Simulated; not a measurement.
# Ce2Eu2, PBE: a self-consistent calculation at fixed positions

Program: an electronic-structure code (development build), plane waves with its own PAW datasets. The cell is disordered. It was generated, and needn't be a real material.

## Input

Lengths are in Å, energies in eV and positions fractional. Keys for the starting density, mixing and convergence are left out.

```yaml
crystal:
  lattice:
    - [4.911465, -0.025962, -0.371765]
    - [-0.14491, 6.764279, 0.004049]
    - [0.667108, 0.907926, 5.422935]
  atoms:
    - { symbol: Ce, position: [0.906359, 0.936796, 0.32713] }
    - { symbol: Ce, position: [0.179263, 0.439119, 0.349443] }
    - { symbol: Eu, position: [0.498831, 0.119108, 0.822808] }
    - { symbol: Eu, position: [0.711405, 0.614694, 0.89185] }
kpoints:
  mp_grid: { grid: [4, 3, 4], shift: [0.5, 0.0, 0.0] }
magnetization:
  spin_polarized: false
scf:
  occupations: { method: fermi_dirac }
  lower_state_search: "off"
hamiltonian:
  pseudopotentials: { kind: paw }
  xc: pbe
basis:
  ecutwfc: 420
```

## Result

- Free energy: -30668.2105 eV per cell, -7667.0526 eV per atom (its zero depends on the PAW datasets)
- Energy extrapolated to zero smearing: -30667.0341 eV per cell
- Valence electrons: 58
- k-points at the start of the run: 24
- Spin: not polarised

Electrons near each atom are the smooth valence density's integral over a sphere (radii in Å: Ce 1.40, Eu 1.40). The spheres may overlap, only waves up to 11 Å⁻¹ are summed, and the values aren't ionic charges.

| Atom | Electrons |
|---|---|
| Ce 1 | 9.29 |
| Ce 2 | 9.27 |
| Eu 3 | 14.70 |
| Eu 4 | 14.73 |

Long-wave Fourier components of the smooth valence density, as its integral over the cell times exp(-iG·r), in electrons:

| h k l | d, Å | Re | Im |
|---|---|---|---|
| 0 1 0 | 6.673 | -0.33 | -0.15 |
| 0 0 1 | 5.459 | 7.75 | 6.38 |
| 1 0 0 | 4.918 | -6.23 | 9.98 |
| 0 1 1 | 4.610 | 0.34 | 4.95 |
| 1 -1 0 | 4.026 | 7.26 | -6.98 |
| 0 1 -1 | 3.923 | -4.86 | 0.97 |
| 1 1 0 | 3.895 | -15.1 | 7.29 |
| 1 0 1 | 3.749 | -19.4 | -8.36 |
| 1 0 -1 | 3.566 | -2.60 | 27.6 |
| 1 1 1 | 3.395 | 0.17 | -17.8 |
| 0 2 0 | 3.336 | 9.53 | -13.3 |
| 1 -1 -1 | 3.332 | -14.2 | -5.59 |
| 1 -1 1 | 3.155 | 15.5 | -16.0 |
| 0 2 1 | 3.079 | 18.2 | -19.5 |

This state isn't known to be the ground state.
